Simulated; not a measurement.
# Au8K4Zn2, PBE: a self-consistent calculation at fixed positions

Program: an electronic-structure code (development build), plane waves with its own PAW datasets. The cell is a known structure type with other elements put in, then strained and with its atoms displaced. It was generated, and needn't be a real material.

## Input

Lengths are in Å, energies in eV and positions fractional. Keys for the starting density, mixing and convergence are left out.

```yaml
crystal:
  lattice:
    - [8.502232, -0.001516, -0.013759]
    - [-0.001239, 6.905479, 0.041761]
    - [-2.188276, 0.038324, 6.319813]
  atoms:
    - { symbol: Au, position: [0.949296, 0.235144, 0.113558] }
    - { symbol: Au, position: [0.09031, 0.742627, 0.908981] }
    - { symbol: Au, position: [0.366683, 0.239749, 0.086] }
    - { symbol: Au, position: [0.622668, 0.767444, 0.917853] }
    - { symbol: K, position: [0.031278, 0.242914, 0.715174] }
    - { symbol: K, position: [0.95866, 0.737614, 0.287878] }
    - { symbol: Zn, position: [0.212916, 0.238481, 0.276988] }
    - { symbol: Zn, position: [0.797756, 0.748875, 0.721252] }
    - { symbol: Au, position: [0.270443, 0.514942, 0.504949] }
    - { symbol: Au, position: [0.740704, 0.001084, 0.506054] }
    - { symbol: Au, position: [0.738156, 0.492294, 0.503997] }
    - { symbol: Au, position: [0.285152, 0.003927, 0.488496] }
    - { symbol: K, position: [0.585211, 0.242292, 0.785012] }
    - { symbol: K, position: [0.416365, 0.751428, 0.212106] }
kpoints:
  mp_grid: { grid: [3, 3, 3], shift: [0.5, 0.5, 0.5] }
magnetization:
  spin_polarized: false
scf:
  occupations: { method: fermi_dirac, width: 0.0543 }
  lower_state_search: "off"
hamiltonian:
  pseudopotentials: { kind: paw }
  xc: pbe
basis:
  ecutwfc: 420
```

## Result

- Free energy: -117978.9980 eV per cell, -8427.0713 eV per atom (its zero depends on the PAW datasets)
- Energy extrapolated to zero smearing: -117978.9980 eV per cell
- Valence electrons: 212
- k-points at the start of the run: 14
- Spin: not polarised

Electrons near each atom are the smooth valence density's integral over a sphere (radii in Å: Au 1.40, K 1.40, Zn 1.40). The spheres may overlap, only waves up to 11 Å⁻¹ are summed, and the values aren't ionic charges.

| Atom | Electrons |
|---|---|
| Au 1 | 17.96 |
| Au 2 | 17.81 |
| Au 3 | 17.98 |
| Au 4 | 17.84 |
| K 5 | 7.93 |
| K 6 | 7.91 |
| Zn 7 | 12.96 |
| Zn 8 | 12.19 |
| Au 9 | 17.81 |
| Au 10 | 17.92 |
| Au 11 | 17.88 |
| Au 12 | 18.01 |
| K 13 | 7.89 |
| K 14 | 7.92 |

Long-wave Fourier components of the smooth valence density, as its integral over the cell times exp(-iG·r), in electrons:

| h k l | d, Å | Re | Im |
|---|---|---|---|
| 1 0 0 | 8.030 | 6.53 | -3.96 |
| 0 1 0 | 6.905 | 4.79 | 0.27 |
| 0 0 1 | 6.316 | -15.2 | -1.85 |
| 1 0 -1 | 6.018 | 34.9 | -2.93 |
| 1 1 0 | 5.245 | -26.5 | -1.19 |
| 1 -1 0 | 5.226 | 20.9 | 2.61 |
| 0 1 1 | 4.689 | -24.8 | -0.96 |
| 0 1 -1 | 4.633 | 30.3 | 3.29 |
| 1 -1 -1 | 4.557 | -1.28 | 5.58 |
| 1 1 -1 | 4.517 | 8.31 | -2.01 |
| 1 0 1 | 4.322 | -23.0 | -6.11 |
| 2 0 -1 | 4.043 | 36.2 | -8.40 |
| 2 0 0 | 4.015 | -38.2 | 3.16 |
| 1 1 1 | 3.680 | -16.0 | 1.54 |

This state isn't known to be the ground state.
